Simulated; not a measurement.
# Mn2U2O8, PBE: a self-consistent calculation at fixed positions

Program: an electronic-structure code (development build), plane waves with its own PAW datasets. The cell matches entry 1008131 of the Crystallography Open Database, at 1.043 times its volume per atom.

## Input

Lengths are in Å, energies in eV and positions fractional. Keys for the starting density, mixing and convergence are left out.

```yaml
crystal:
  lattice:
    - [-3.370818, 3.541717, 3.423051]
    - [3.370818, -3.541717, 3.423051]
    - [3.370818, 3.541717, -3.423051]
  atoms:
    - { symbol: Mn, position: [0.5, 0.5, 0.0] }
    - { symbol: Mn, position: [0.0, 0.5, 0.5] }
    - { symbol: U, position: [0.27, 0.02, 0.25] }
    - { symbol: U, position: [0.73, 0.98, 0.75] }
    - { symbol: O, position: [0.272, 0.315, 0.543] }
    - { symbol: O, position: [0.272, 0.729, 0.957] }
    - { symbol: O, position: [0.728, 0.271, 0.043] }
    - { symbol: O, position: [0.728, 0.685, 0.457] }
    - { symbol: O, position: [0.181, 0.195, 0.986] }
    - { symbol: O, position: [0.709, 0.195, 0.514] }
    - { symbol: O, position: [0.819, 0.805, 0.014] }
    - { symbol: O, position: [0.291, 0.805, 0.486] }
kpoints:
  mp_grid: { grid: [4, 4, 4], shift: [0.0, 0.0, 0.0] }
magnetization:
  spin_polarized: false
scf:
  occupations: { method: fermi_dirac }
  lower_state_search: "off"
hamiltonian:
  pseudopotentials: { kind: paw }
  xc: pbe
basis:
  ecutwfc: 420
```

## Result

- Free energy: -40523.9094 eV per cell, -3376.9925 eV per atom (its zero depends on the PAW datasets)
- Energy extrapolated to zero smearing: -40523.6076 eV per cell
- Valence electrons: 106
- k-points at the start of the run: 18
- Spin: not polarised

Electrons near each atom are the smooth valence density's integral over a sphere (radii in Å: Mn 1.40, U 1.40, O 0.95). The spheres may overlap, only waves up to 11 Å⁻¹ are summed, and the values aren't ionic charges.

| Atom | Electrons |
|---|---|
| Mn 1 | 14.13 |
| Mn 2 | 14.13 |
| U 3 | 11.42 |
| U 4 | 11.42 |
| O 5 | 5.69 |
| O 6 | 5.69 |
| O 7 | 5.69 |
| O 8 | 5.69 |
| O 9 | 5.67 |
| O 10 | 5.67 |
| O 11 | 5.67 |
| O 12 | 5.67 |

Long-wave Fourier components of the smooth valence density, as the integral over the cell of the density times exp(-iG·r), in electrons:

| h k l | d, Å | Re | Im |
|---|---|---|---|
| 0 1 -1 | 4.923 | 3.52 | 0.00 |
| 1 0 0 | 4.923 | -3.52 | 0.00 |
| 0 1 0 | 4.804 | -5.23 | 0.00 |
| 1 0 -1 | 4.804 | -5.23 | 0.00 |
| 1 -1 1 | 3.542 | 8.68 | 0.00 |
| 1 1 -1 | 3.423 | 38.3 | 0.00 |
| 1 -1 -1 | 3.371 | 37.3 | 0.00 |
| 0 1 -2 | 2.851 | -19.5 | 0.00 |
| 1 0 1 | 2.851 | -19.5 | 0.00 |
| 1 -2 1 | 2.851 | -19.5 | 0.00 |
| 2 -1 0 | 2.851 | -19.5 | 0.00 |
| 2 0 -1 | 2.803 | -0.24 | 0.00 |
| 0 2 -1 | 2.803 | 0.24 | 0.00 |
| 1 1 0 | 2.803 | -0.24 | 0.00 |

This state isn't known to be the ground state. Spin polarisation was switched off, and a magnetic state may lie much lower.
